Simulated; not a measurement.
# SbP2S8O, PBEsol with spin-orbit coupling: a self-consistent calculation at fixed positions

Program: an electronic-structure code (development build), plane waves with its own PAW datasets. The cell is a known structure type with other elements put in, at an estimated volume. It was generated, and needn't be a real material.

## Input

Lengths are in Å, energies in eV and positions fractional. Keys for the starting density, mixing and convergence are left out.

```yaml
crystal:
  lattice:
    - [5.42191, 0.0, 0.0]
    - [-2.710955, 4.695516, 0.0]
    - [0.0, 0.0, 10.368225]
  atoms:
    - { symbol: Sb, position: [0.0, 0.0, 0.5] }
    - { symbol: P, position: [0.33333, 0.66667, 0.6881] }
    - { symbol: P, position: [0.66667, 0.33333, 0.3119] }
    - { symbol: S, position: [0.33333, 0.66667, 0.848] }
    - { symbol: S, position: [0.66667, 0.33333, 0.152] }
    - { symbol: S, position: [0.351, 0.056, 0.3754] }
    - { symbol: S, position: [0.944, 0.295, 0.3754] }
    - { symbol: S, position: [0.705, 0.649, 0.3754] }
    - { symbol: S, position: [0.649, 0.944, 0.6246] }
    - { symbol: S, position: [0.056, 0.705, 0.6246] }
    - { symbol: S, position: [0.295, 0.351, 0.6246] }
    - { symbol: O, position: [0.0, 0.0, 0.0] }
kpoints:
  mp_grid: { grid: [4, 4, 2], shift: [0.0, 0.0, 0.5] }
magnetization:
  noncollinear: true
  spin_orbit: true
scf:
  occupations: { method: fermi_dirac, width: 0.0522 }
hamiltonian:
  pseudopotentials: { kind: paw_fr }
  xc: pbesol
basis:
  ecutwfc: 420
```

## Result

- Free energy: -15503.9875 eV per cell, -1291.9990 eV per atom (its zero depends on the PAW datasets)
- Energy extrapolated to zero smearing: -15503.9095 eV per cell
- Valence electrons: 79
- k-points at the start of the run: 6
- Spin: spinor wavefunctions, with every site's spin moment under 0.01 μB

Electrons near each atom are the smooth valence density's integral over a sphere (radii in Å: Sb 1.40, P 1.39, S 1.32, O 0.95). The spheres may overlap, only waves up to 11 Å⁻¹ are summed, and the values aren't ionic charges.

| Atom | Electrons |
|---|---|
| Sb 1 | 14.42 |
| P 2 | 8.35 |
| P 3 | 8.35 |
| S 4 | 5.82 |
| S 5 | 5.82 |
| S 6 | 6.12 |
| S 7 | 6.12 |
| S 8 | 6.12 |
| S 9 | 6.12 |
| S 10 | 6.12 |
| S 11 | 6.12 |
| O 12 | 5.11 |

Long-wave Fourier components of the smooth valence density, as its integral over the cell times exp(-iG·r), in electrons:

| h k l | d, Å | Re | Im |
|---|---|---|---|
| 0 0 1 | 10.368 | -28.9 | 0.00 |
| 0 0 2 | 5.184 | 9.61 | 0.00 |
| 0 1 0 | 4.696 | 9.98 | 0.00 |
| 1 0 0 | 4.696 | 9.98 | 0.00 |
| 1 -1 0 | 4.696 | 9.98 | 0.00 |
| 0 1 1 | 4.277 | -20.5 | 0.00 |
| 0 1 -1 | 4.277 | 5.84 | 0.00 |
| 1 0 1 | 4.277 | 5.84 | 0.00 |
| 1 0 -1 | 4.277 | -20.5 | 0.00 |
| 1 -1 1 | 4.277 | -20.5 | 0.00 |
| 1 -1 -1 | 4.277 | 5.84 | 0.00 |
| 0 1 2 | 3.480 | 18.1 | 0.00 |
| 0 1 -2 | 3.480 | 16.4 | 0.00 |
| 1 0 2 | 3.480 | 16.4 | 0.00 |

A later search on this cell and these settings reached a lower state, so the state above isn't the ground state.
